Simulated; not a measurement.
# Pb2Sb2O4Cl2, PBE: a self-consistent calculation at fixed positions

Program: an electronic-structure code (development build), plane waves with its own PAW datasets. The cell matches entry 9010005 of the Crystallography Open Database, at 0.979 times its volume per atom.

## Input

Lengths are in Å, energies in eV and positions fractional. Keys for the starting density, mixing and convergence are left out.

```yaml
crystal:
  lattice:
    - [5.563615, 0.0, 0.0]
    - [2.781808, -6.079463, 0.0]
    - [0.0, 0.0, -5.409705]
  atoms:
    - { symbol: Pb, position: [0.3812, 0.2376, 0.75] }
    - { symbol: Pb, position: [0.6188, 0.7624, 0.25] }
    - { symbol: Sb, position: [0.0795, 0.841, 0.75] }
    - { symbol: Sb, position: [0.9205, 0.159, 0.25] }
    - { symbol: O, position: [0.2183, 0.0, 0.0] }
    - { symbol: O, position: [0.7817, 0.0, 0.5] }
    - { symbol: O, position: [0.7817, 0.0, 0.0] }
    - { symbol: O, position: [0.2183, 0.0, 0.5] }
    - { symbol: Cl, position: [0.7458, 0.5084, 0.75] }
    - { symbol: Cl, position: [0.2542, 0.4916, 0.25] }
kpoints:
  mp_grid: { grid: [4, 3, 4], shift: [0.0, 0.0, 0.0] }
magnetization:
  spin_polarized: false
scf:
  occupations: { method: fermi_dirac }
  lower_state_search: "off"
hamiltonian:
  pseudopotentials: { kind: paw }
  xc: pbe
basis:
  ecutwfc: 420
```

## Result

- Free energy: -41213.1160 eV per cell, -4121.3116 eV per atom (its zero depends on the PAW datasets)
- Energy extrapolated to zero smearing: -41213.1160 eV per cell
- Valence electrons: 96
- k-points at the start of the run: 21
- Spin: not polarised

Electrons near each atom are the smooth valence density's integral over a sphere (radii in Å: Pb 1.40, Sb 1.40, O 0.95, Cl 1.28). The spheres may overlap, only waves up to 11 Å⁻¹ are summed, and the values aren't ionic charges.

| Atom | Electrons |
|---|---|
| Pb 1 | 11.80 |
| Pb 2 | 11.80 |
| Sb 3 | 13.36 |
| Sb 4 | 13.36 |
| O 5 | 5.73 |
| O 6 | 5.73 |
| O 7 | 5.73 |
| O 8 | 5.73 |
| Cl 9 | 6.20 |
| Cl 10 | 6.20 |

Long-wave Fourier components of the smooth valence density, as its integral over the cell times exp(-iG·r), in electrons:

| h k l | d, Å | Re | Im |
|---|---|---|---|
| 0 1 0 | 6.080 | 26.0 | 0.00 |
| 1 0 0 | 5.059 | 9.15 | 0.00 |
| 1 1 0 | 5.059 | 9.15 | 0.00 |
| 0 1 1 | 4.041 | 0.34 | 0.00 |
| 0 1 -1 | 4.041 | -0.34 | 0.00 |
| 1 0 1 | 3.695 | 13.0 | 0.00 |
| 1 0 -1 | 3.695 | -13.0 | 0.00 |
| 1 1 1 | 3.695 | -13.0 | 0.00 |
| 1 1 -1 | 3.695 | 13.0 | 0.00 |
| 1 2 0 | 3.276 | 15.5 | 0.00 |
| 1 -1 0 | 3.276 | 15.5 | 0.00 |
| 0 2 0 | 3.040 | 2.88 | 0.00 |
| 1 2 1 | 2.802 | -33.8 | 0.00 |
| 1 2 -1 | 2.802 | 33.8 | 0.00 |

This state isn't known to be the ground state.
